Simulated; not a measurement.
# V2F4H4, r2SCAN: a self-consistent calculation at fixed positions

Program: an electronic-structure code (development build), plane waves with its own PAW datasets. The cell is a known structure type with other elements put in, at an estimated volume. It was generated, and needn't be a real material.

## Input

Lengths are in Å, energies in eV and positions fractional. Keys for the starting density, mixing and convergence are left out.

```yaml
crystal:
  lattice:
    - [1.69056819, 2.92815102, 0.0]
    - [5.07170254, -2.92815102, 0.0]
    - [0.0, 0.0, 4.98065358]
  atoms:
    - { symbol: V, position: [0.0, 0.0, 0.0] }
    - { symbol: V, position: [0.5, 0.5, 0.0] }
    - { symbol: F, position: [0.0, 0.3333, 0.2153] }
    - { symbol: F, position: [0.5, 0.8333, 0.2153] }
    - { symbol: F, position: [0.0, 0.6667, 0.7847] }
    - { symbol: F, position: [0.5, 0.1667, 0.7847] }
    - { symbol: H, position: [0.0, 0.3333, 0.4537] }
    - { symbol: H, position: [0.5, 0.8333, 0.4537] }
    - { symbol: H, position: [0.0, 0.6667, 0.5463] }
    - { symbol: H, position: [0.5, 0.1667, 0.5463] }
kpoints:
  mp_grid: { grid: [5, 3, 4], shift: [0.5, 0.0, 0.5] }
magnetization:
  spin_polarized: true
scf:
  occupations: { method: fermi_dirac }
hamiltonian:
  pseudopotentials: { kind: paw }
  xc: r2scan
basis:
  ecutwfc: 500
```

## Result

- Free energy: -9130.6887 eV per cell, -913.0689 eV per atom (its zero depends on the PAW datasets)
- Energy extrapolated to zero smearing: -9130.6627 eV per cell
- Valence electrons: 58
- k-points at the start of the run: 30 (the crystal's symmetry wasn't imposed)
- Spin: collinear
- Total spin moment of the cell: about 0.0 μB

Electrons near each atom are the smooth valence density's integral over a sphere (radii in Å: V 1.40, F 0.96, H 0.66). The spheres may overlap, only waves up to 11 Å⁻¹ are summed, and the values aren't ionic charges. The spin moments are the program's own, from other spheres that don't overlap.

| Atom | Electrons | Spin moment, μB |
|---|---|---|
| V 1 | 11.85 | -2.48 |
| V 2 | 11.85 | 2.48 |
| F 3 | 6.78 | 0.00 |
| F 4 | 6.78 | 0.00 |
| F 5 | 6.78 | 0.00 |
| F 6 | 6.78 | 0.00 |
| H 7 | 0.62 | 0.00 |
| H 8 | 0.62 | 0.00 |
| H 9 | 0.62 | 0.00 |
| H 10 | 0.62 | 0.00 |

Long-wave Fourier components of the smooth valence density, as its integral over the cell times exp(-iG·r), in electrons:

| h k l | d, Å | Re | Im |
|---|---|---|---|
| 0 0 1 | 4.981 | 23.6 | 0.00 |
| 1 -1 0 | 2.928 | 4.73 | 0.00 |
| 1 1 0 | 2.928 | 4.73 | 0.00 |
| 0 2 0 | 2.928 | 4.72 | 0.00 |
| 1 -1 1 | 2.524 | 30.4 | 0.00 |
| 1 -1 -1 | 2.524 | -3.32 | 0.00 |
| 1 1 1 | 2.524 | -3.32 | 0.00 |
| 1 1 -1 | 2.524 | 30.4 | 0.00 |
| 0 2 1 | 2.524 | 30.4 | 0.00 |
| 0 2 -1 | 2.524 | -3.31 | 0.00 |
| 0 0 2 | 2.490 | -1.24 | 0.00 |
| 1 -1 2 | 1.897 | 22.4 | 0.00 |
| 1 -1 -2 | 1.897 | 12.4 | 0.00 |
| 1 1 2 | 1.897 | 12.4 | 0.00 |

This state isn't known to be the ground state.
